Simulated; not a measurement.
# NBa2H, r2SCAN: a self-consistent calculation at fixed positions

Program: an electronic-structure code (development build), plane waves with its own PAW datasets. The cell is strained, with displaced atoms. It was generated, and needn't be a real material.

## Input

Lengths are in Å, energies in eV and positions fractional. Keys for the starting density, mixing and convergence are left out.

```yaml
crystal:
  lattice:
    - [4.067517, 0.0545, -0.00164]
    - [-1.98656, 3.506526, 0.007359]
    - [-0.034249, -2.343036, 6.891558]
  atoms:
    - { symbol: "N", position: [0.528022, 0.012104, 0.530847] }
    - { symbol: Ba, position: [0.313743, 0.60154, 0.695815] }
    - { symbol: Ba, position: [0.875076, 0.617736, 0.334448] }
    - { symbol: H, position: [0.006382, 0.010596, 0.981078] }
kpoints:
  mp_grid: { grid: [5, 5, 3], shift: [0.0, 0.0, 0.5] }
magnetization:
  spin_polarized: false
scf:
  occupations: { method: fermi_dirac }
  lower_state_search: "off"
hamiltonian:
  pseudopotentials: { kind: paw }
  xc: r2scan
basis:
  ecutwfc: 500
```

## Result

- Free energy: -12331.0754 eV per cell, -3082.7689 eV per atom (its zero depends on the PAW datasets)
- Energy extrapolated to zero smearing: -12331.0751 eV per cell
- Valence electrons: 26
- k-points at the start of the run: 38
- Spin: not polarised

Electrons near each atom are the smooth valence density's integral over a sphere (radii in Å: N 1.02, Ba 1.40, H 0.66). The spheres may overlap, only waves up to 11 Å⁻¹ are summed, and the values aren't ionic charges.

| Atom | Electrons |
|---|---|
| N 1 | 4.88 |
| Ba 2 | 7.63 |
| Ba 3 | 7.46 |
| H 4 | 0.59 |

Long-wave Fourier components of the smooth valence density, as its integral over the cell times exp(-iG·r), in electrons:

| h k l | d, Å | Re | Im |
|---|---|---|---|
| 0 0 1 | 6.896 | -10.4 | 1.78 |
| 1 0 0 | 3.515 | -1.74 | -0.34 |
| 0 1 -1 | 3.480 | -0.47 | -2.44 |
| 0 0 2 | 3.448 | -0.85 | -0.24 |
| 1 -1 0 | 3.437 | -4.34 | 0.38 |
| 1 0 -1 | 3.370 | -2.28 | 3.77 |
| 0 1 0 | 3.347 | -1.59 | 4.86 |
| 1 -1 1 | 3.299 | -2.19 | -1.00 |
| 1 0 1 | 2.937 | 8.41 | -4.59 |
| 0 1 -2 | 2.912 | 8.14 | -1.21 |
| 1 -1 -1 | 2.893 | 10.5 | 1.40 |
| 1 0 -2 | 2.700 | 0.73 | -2.17 |
| 0 1 1 | 2.692 | -0.53 | -0.95 |
| 1 -1 2 | 2.662 | 2.40 | 1.18 |

This state isn't known to be the ground state.
